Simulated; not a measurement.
# CdAs2F6, HSE06: a self-consistent calculation at fixed positions

Program: an electronic-structure code (development build), plane waves with its own PAW datasets. The cell is a known structure type with other elements put in, at an estimated volume. It was generated, and needn't be a real material.

## Input

Lengths are in Å, energies in eV and positions fractional. Keys for the starting density, mixing and convergence are left out.

```yaml
crystal:
  lattice:
    - [5.081304, 0.0, 0.0]
    - [-2.540652, 4.40054, 0.0]
    - [0.0, 0.0, 5.122464]
  atoms:
    - { symbol: Cd, position: [0.0, 0.0, 0.0] }
    - { symbol: As, position: [0.33333, 0.66667, 0.5] }
    - { symbol: As, position: [0.66667, 0.33333, 0.5] }
    - { symbol: F, position: [0.6243, 0.0, 0.2913] }
    - { symbol: F, position: [0.0, 0.6243, 0.2913] }
    - { symbol: F, position: [0.3757, 0.3757, 0.2913] }
    - { symbol: F, position: [0.0, 0.3757, 0.7087] }
    - { symbol: F, position: [0.3757, 0.0, 0.7087] }
    - { symbol: F, position: [0.6243, 0.6243, 0.7087] }
kpoints:
  mp_grid: { grid: [3, 3, 2], shift: [0, 0, 0] }
magnetization:
  spin_polarized: false
scf:
  occupations: { method: cold, width: 0.017 }
hamiltonian:
  pseudopotentials: { kind: paw }
  xc: hse06
total_charge: 1
basis:
  ecutwfc: 420
```

## Result

The hybrid ran on the mesh above. Its free energy and density were then corrected to a 4×4×4 mesh, by adding the change that a PBE run showed between the two meshes.

- Free energy: -22822.8302 eV per cell, -2535.8700 eV per atom (its zero depends on the PAW datasets)
- Valence electrons: 91
- k-points at the start of the run: 6
- Spin: not polarised

Electrons near each atom are the smooth valence density's integral over a sphere (radii in Å: Cd 1.40, As 1.40, F 0.96). The spheres may overlap, only waves up to 11 Å⁻¹ are summed, and the values aren't ionic charges.

| Atom | Electrons |
|---|---|
| Cd 1 | 18.48 |
| As 2 | 14.92 |
| As 3 | 14.92 |
| F 4 | 6.81 |
| F 5 | 6.81 |
| F 6 | 6.81 |
| F 7 | 6.81 |
| F 8 | 6.81 |
| F 9 | 6.81 |

Long-wave Fourier components of the smooth valence density, as its integral over the cell times exp(-iG·r), in electrons:

| h k l | d, Å | Re | Im |
|---|---|---|---|
| 0 0 1 | 5.122 | -17.7 | 0.00 |
| 0 1 0 | 4.401 | -0.86 | 0.00 |
| 1 0 0 | 4.401 | -0.86 | 0.00 |
| 1 -1 0 | 4.401 | -0.86 | 0.00 |
| 0 1 1 | 3.338 | 26.1 | 0.00 |
| 0 1 -1 | 3.338 | 26.1 | 0.00 |
| 1 0 1 | 3.338 | 26.1 | 0.00 |
| 1 0 -1 | 3.338 | 26.1 | 0.00 |
| 1 -1 1 | 3.338 | 26.1 | 0.00 |
| 1 -1 -1 | 3.338 | 26.1 | 0.00 |
| 0 0 2 | 2.561 | 4.02 | 0.00 |
| 1 1 0 | 2.541 | 15.7 | 0.00 |
| 1 -2 0 | 2.541 | 15.7 | 0.00 |
| 2 -1 0 | 2.541 | 15.7 | 0.00 |

This state isn't known to be the ground state.
